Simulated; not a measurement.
# Ba2CuWO6, r2SCAN: a self-consistent calculation at fixed positions

Program: an electronic-structure code (development build), plane waves with its own PAW datasets. The cell is disordered. It was generated, and needn't be a real material.

## Input

Lengths are in Å, energies in eV and positions fractional. Keys for the starting density, mixing and convergence are left out.

```yaml
crystal:
  lattice:
    - [5.126258, 0.691828, 0.367324]
    - [-1.38783, 5.767739, -0.594348]
    - [0.091124, 1.203721, 4.879649]
  atoms:
    - { symbol: Ba, position: [0.471507, 0.351728, 0.007999] }
    - { symbol: Ba, position: [0.058854, 0.780809, 0.075837] }
    - { symbol: Cu, position: [0.555053, 0.665146, 0.471162] }
    - { symbol: W, position: [0.83024, 0.265517, 0.47502] }
    - { symbol: O, position: [0.663767, 0.990306, 0.241089] }
    - { symbol: O, position: [0.259674, 0.388425, 0.498372] }
    - { symbol: O, position: [0.061978, 0.587761, 0.574379] }
    - { symbol: O, position: [0.139211, 0.157692, 0.732598] }
    - { symbol: O, position: [0.56265, 0.786283, 0.052513] }
    - { symbol: O, position: [0.791778, 0.887431, 0.666064] }
kpoints:
  mp_grid: { grid: [4, 3, 4], shift: [0.5, 0.0, 0.0] }
magnetization:
  spin_polarized: false
scf:
  occupations: { method: fermi_dirac, width: 0.0521 }
  lower_state_search: "off"
hamiltonian:
  pseudopotentials: { kind: paw }
  xc: r2scan
basis:
  ecutwfc: 500
```

## Result

- Free energy: -32355.4158 eV per cell, -3235.5416 eV per atom (its zero depends on the PAW datasets)
- Energy extrapolated to zero smearing: -32355.3798 eV per cell
- Valence electrons: 89
- k-points at the start of the run: 24
- Spin: not polarised

Electrons near each atom are the smooth valence density's integral over a sphere (radii in Å: Ba 1.40, Cu 1.40, W 1.40, O 0.95). The spheres may overlap, only waves up to 11 Å⁻¹ are summed, and the values aren't ionic charges.

| Atom | Electrons |
|---|---|
| Ba 1 | 7.49 |
| Ba 2 | 7.47 |
| Cu 3 | 18.58 |
| W 4 | 12.06 |
| O 5 | 5.58 |
| O 6 | 5.55 |
| O 7 | 5.50 |
| O 8 | 5.52 |
| O 9 | 5.56 |
| O 10 | 5.48 |

Long-wave Fourier components of the smooth valence density, as its integral over the cell times exp(-iG·r), in electrons:

| h k l | d, Å | Re | Im |
|---|---|---|---|
| 0 1 0 | 5.864 | -7.67 | 9.13 |
| 1 0 0 | 5.108 | -9.37 | 12.3 |
| 0 0 1 | 4.938 | -23.1 | -2.66 |
| 1 -1 0 | 4.116 | 13.0 | 21.0 |
| 0 1 1 | 4.081 | 18.9 | 0.51 |
| 1 0 1 | 3.817 | 6.99 | 1.49 |
| 1 1 0 | 3.633 | -0.12 | -4.68 |
| 0 1 -1 | 3.533 | 8.30 | -0.69 |
| 1 0 -1 | 3.333 | -5.40 | -18.1 |
| 1 1 1 | 3.226 | -2.04 | 10.1 |
| 1 -1 1 | 3.172 | 0.45 | -10.6 |
| 1 -1 -1 | 3.152 | -6.77 | -24.1 |
| 0 2 0 | 2.932 | -15.9 | -3.70 |
| 0 2 1 | 2.699 | 5.23 | 13.9 |

This state isn't known to be the ground state.
